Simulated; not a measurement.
# HgCa, r2SCAN: a self-consistent calculation at fixed positions

Program: an electronic-structure code (development build), plane waves with its own PAW datasets. The cell is a known structure type with other elements put in, then strained and with its atoms displaced. It was generated, and needn't be a real material.

## Input

Lengths are in Å, energies in eV and positions fractional. Keys for the starting density, mixing and convergence are left out.

```yaml
crystal:
  lattice:
    - [-0.049155, 3.059633, 3.108464]
    - [3.159286, -0.151246, 3.210555]
    - [3.01156, 3.013999, -0.00352]
  atoms:
    - { symbol: Hg, position: [0.001095, 0.006735, 0.006354] }
    - { symbol: Ca, position: [0.279549, 0.21655, 0.22635] }
kpoints:
  mp_grid: { grid: [5, 5, 5], shift: [0.5, 0.0, 0.5] }
magnetization:
  spin_polarized: false
scf:
  occupations: { method: fermi_dirac }
  lower_state_search: "off"
hamiltonian:
  pseudopotentials: { kind: paw }
  xc: r2scan
basis:
  ecutwfc: 500
```

## Result

- Free energy: -15648.6650 eV per cell, -7824.3325 eV per atom (its zero depends on the PAW datasets)
- Energy extrapolated to zero smearing: -15648.6538 eV per cell
- Valence electrons: 30
- k-points at the start of the run: 63
- Spin: not polarised

Electrons near each atom are the smooth valence density's integral over a sphere (radii in Å: Hg 1.40, Ca 1.40). The spheres may overlap, only waves up to 11 Å⁻¹ are summed, and the values aren't ionic charges.

| Atom | Electrons |
|---|---|
| Hg 1 | 18.80 |
| Ca 2 | 8.67 |

Long-wave Fourier components of the smooth valence density, as its integral over the cell times exp(-iG·r), in electrons:

| h k l | d, Å | Re | Im |
|---|---|---|---|
| 0 1 0 | 3.766 | 16.0 | -7.04 |
| 1 0 0 | 3.608 | 13.1 | -6.32 |
| 0 0 1 | 3.535 | 15.0 | -6.75 |
| 1 1 1 | 3.530 | 13.0 | 4.86 |
| 1 1 0 | 3.159 | 7.18 | -0.81 |
| 1 0 1 | 3.107 | 7.07 | -0.38 |
| 0 1 1 | 3.104 | 7.39 | -3.09 |
| 1 -1 0 | 2.268 | 13.3 | -1.32 |
| 0 1 -1 | 2.251 | 13.5 | 0.22 |
| 1 2 1 | 2.248 | 13.1 | 0.36 |
| 1 0 -1 | 2.182 | 12.7 | -1.06 |
| 2 1 1 | 2.180 | 12.8 | -0.90 |
| 1 1 2 | 2.130 | 12.2 | 0.15 |
| 1 2 0 | 1.944 | 6.55 | 2.66 |

This state isn't known to be the ground state.
